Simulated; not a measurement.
# N4Ti4I4, a composed functional: a self-consistent calculation at fixed positions

Program: an electronic-structure code (development build), plane waves with its own PAW datasets. The cell is a slab in vacuum. It was generated, and needn't be a real material.

## Input

Lengths are in Å, energies in eV and positions fractional. Keys for the starting density, mixing and convergence are left out.

```yaml
crystal:
  lattice:
    - [8.850019, 0.0, 0.0]
    - [0.202619, -5.36125, 0.0]
    - [0.0, 0.0, 21.05284922]
  atoms:
    - { symbol: "N", position: [0.966325, 0.312847, 0.46372585] }
    - { symbol: "N", position: [0.012718, 0.759006, 0.59625417] }
    - { symbol: "N", position: [0.040312, 0.825668, 0.47503183] }
    - { symbol: "N", position: [0.048266, 0.259989, 0.59101561] }
    - { symbol: Ti, position: [0.080083, 0.088966, 0.41318967], spin: 1.0 }
    - { symbol: Ti, position: [0.089988, 0.52315, 0.53621789], spin: 1.0 }
    - { symbol: Ti, position: [0.92697, 0.66905, 0.40374583], spin: 1.0 }
    - { symbol: Ti, position: [0.925431, 0.03205, 0.53331929], spin: 1.0 }
    - { symbol: I, position: [0.314688, 0.359339, 0.47339632] }
    - { symbol: I, position: [0.327023, 0.763176, 0.59423672] }
    - { symbol: I, position: [0.674371, 0.812626, 0.47252784] }
    - { symbol: I, position: [0.692107, 0.309453, 0.59309883] }
kpoints:
  mp_grid: { grid: [2, 4, 1], shift: [0.5, 0.0, 0.0] }
magnetization:
  spin_polarized: true
scf:
  occupations: { method: fermi_dirac }
hamiltonian:
  pseudopotentials: { kind: paw }
  xc: { exchange: slater, correlation: pbe }
efield:
  axis: 3
  dipole_correction: true
basis:
  ecutwfc: 420
```

## Result

- Free energy: -40357.8094 eV per cell, -3363.1508 eV per atom (its zero depends on the PAW datasets)
- Energy extrapolated to zero smearing: -40357.6663 eV per cell
- Valence electrons: 136
- k-points at the start of the run: 4
- Spin: collinear
- Total spin moment of the cell: about 1.6 μB

Electrons near each atom are the smooth valence density's integral over a sphere (radii in Å: N 1.02, Ti 1.40, I 1.40). The spheres may overlap, only waves up to 11 Å⁻¹ are summed, and the values aren't ionic charges. The spin moments are the program's own, from other spheres that don't overlap.

| Atom | Electrons | Spin moment, μB |
|---|---|---|
| N 1 | 4.76 | -0.06 |
| N 2 | 4.51 | -0.16 |
| N 3 | 4.93 | -0.06 |
| N 4 | 4.55 | -0.16 |
| Ti 5 | 11.34 | 0.34 |
| Ti 6 | 11.85 | 0.00 |
| Ti 7 | 10.85 | 0.68 |
| Ti 8 | 11.41 | 0.02 |
| I 9 | 15.12 | 0.00 |
| I 10 | 14.96 | -0.04 |
| I 11 | 15.04 | -0.03 |
| I 12 | 14.98 | -0.06 |

Long-wave Fourier components of the smooth valence density, as the integral over the cell of the density times exp(-iG·r), in electrons:

| h k l | d, Å | Re | Im |
|---|---|---|---|
| 0 0 1 | 21.053 | -122 | 9.03 |
| 0 0 2 | 10.526 | 85.6 | -13.5 |
| 1 0 0 | 8.844 | 31.2 | -3.07 |
| 1 0 1 | 8.153 | -26.9 | -4.90 |
| 1 0 -1 | 8.153 | -28.9 | 10.7 |
| 0 0 3 | 7.018 | -40.5 | 11.0 |
| 1 0 2 | 6.771 | 17.7 | 8.96 |
| 1 0 -2 | 6.771 | 20.8 | -13.7 |
| 1 0 3 | 5.497 | -7.08 | -7.01 |
| 1 0 -3 | 5.497 | -9.60 | 10.2 |
| 0 1 0 | 5.361 | -3.77 | 5.56 |
| 0 0 4 | 5.263 | 1.98 | -2.54 |
| 0 1 1 | 5.195 | 5.02 | -7.87 |
| 0 1 -1 | 5.195 | 1.67 | -1.13 |

This state isn't known to be the ground state.
